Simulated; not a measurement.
# Li3TbBi2, r2SCAN: a self-consistent calculation at fixed positions

Program: an electronic-structure code (development build), plane waves with its own PAW datasets. The cell is strained, with displaced atoms. It was generated, and needn't be a real material.

## Input

Lengths are in Å, energies in eV and positions fractional. Keys for the starting density, mixing and convergence are left out.

```yaml
crystal:
  lattice:
    - [4.620407, 0.049153, 0.009893]
    - [-2.267635, 3.959487, -0.030274]
    - [0.015663, -0.046301, 7.56934]
  atoms:
    - { symbol: Li, position: [0.347391, 0.688836, 0.644938] }
    - { symbol: Li, position: [0.688433, 0.323295, 0.376169] }
    - { symbol: Li, position: [0.968332, 0.978801, 0.516356] }
    - { symbol: Tb, position: [0.997104, 0.98426, 0.992932] }
    - { symbol: Bi, position: [0.355895, 0.680251, 0.259061] }
    - { symbol: Bi, position: [0.600409, 0.276942, 0.766089] }
kpoints:
  mp_grid: { grid: [5, 5, 3], shift: [0.0, 0.5, 0.5] }
magnetization:
  spin_polarized: false
scf:
  occupations: { method: fermi_dirac }
  lower_state_search: standard
hamiltonian:
  pseudopotentials: { kind: paw }
  xc: r2scan
basis:
  ecutwfc: 500
```

## Result

- Free energy: -35393.2896 eV per cell, -5898.8816 eV per atom (its zero depends on the PAW datasets)
- Energy extrapolated to zero smearing: -35393.2278 eV per cell
- Valence electrons: 58
- k-points at the start of the run: 38
- Spin: not polarised

Electrons near each atom are the smooth valence density's integral over a sphere (radii in Å: Li 1.40, Tb 1.40, Bi 1.40). The spheres may overlap, only waves up to 11 Å⁻¹ are summed, and the values aren't ionic charges.

| Atom | Electrons |
|---|---|
| Li 1 | 2.82 |
| Li 2 | 2.73 |
| Li 3 | 2.50 |
| Tb 4 | 16.71 |
| Bi 5 | 13.02 |
| Bi 6 | 13.10 |

Long-wave Fourier components of the smooth valence density, as its integral over the cell times exp(-iG·r), in electrons:

| h k l | d, Å | Re | Im |
|---|---|---|---|
| 0 0 1 | 7.569 | 11.5 | 1.20 |
| 1 0 0 | 4.034 | -0.90 | -1.14 |
| 0 1 0 | 3.983 | 8.02 | 0.87 |
| 1 -1 0 | 3.960 | 4.08 | -0.82 |
| 0 0 2 | 3.784 | -4.65 | 3.96 |
| 1 0 -1 | 3.563 | 22.2 | 1.88 |
| 1 0 1 | 3.556 | 1.50 | -0.87 |
| 0 1 -1 | 3.543 | -2.73 | -3.48 |
| 1 -1 1 | 3.523 | 26.6 | -1.56 |
| 0 1 1 | 3.507 | 26.7 | 2.93 |
| 1 -1 -1 | 3.494 | -1.87 | -3.35 |
| 1 0 -2 | 2.763 | 25.9 | 3.09 |
| 0 1 -2 | 2.761 | 12.9 | 1.46 |
| 1 0 2 | 2.756 | 19.5 | 1.64 |

This state isn't known to be the ground state.
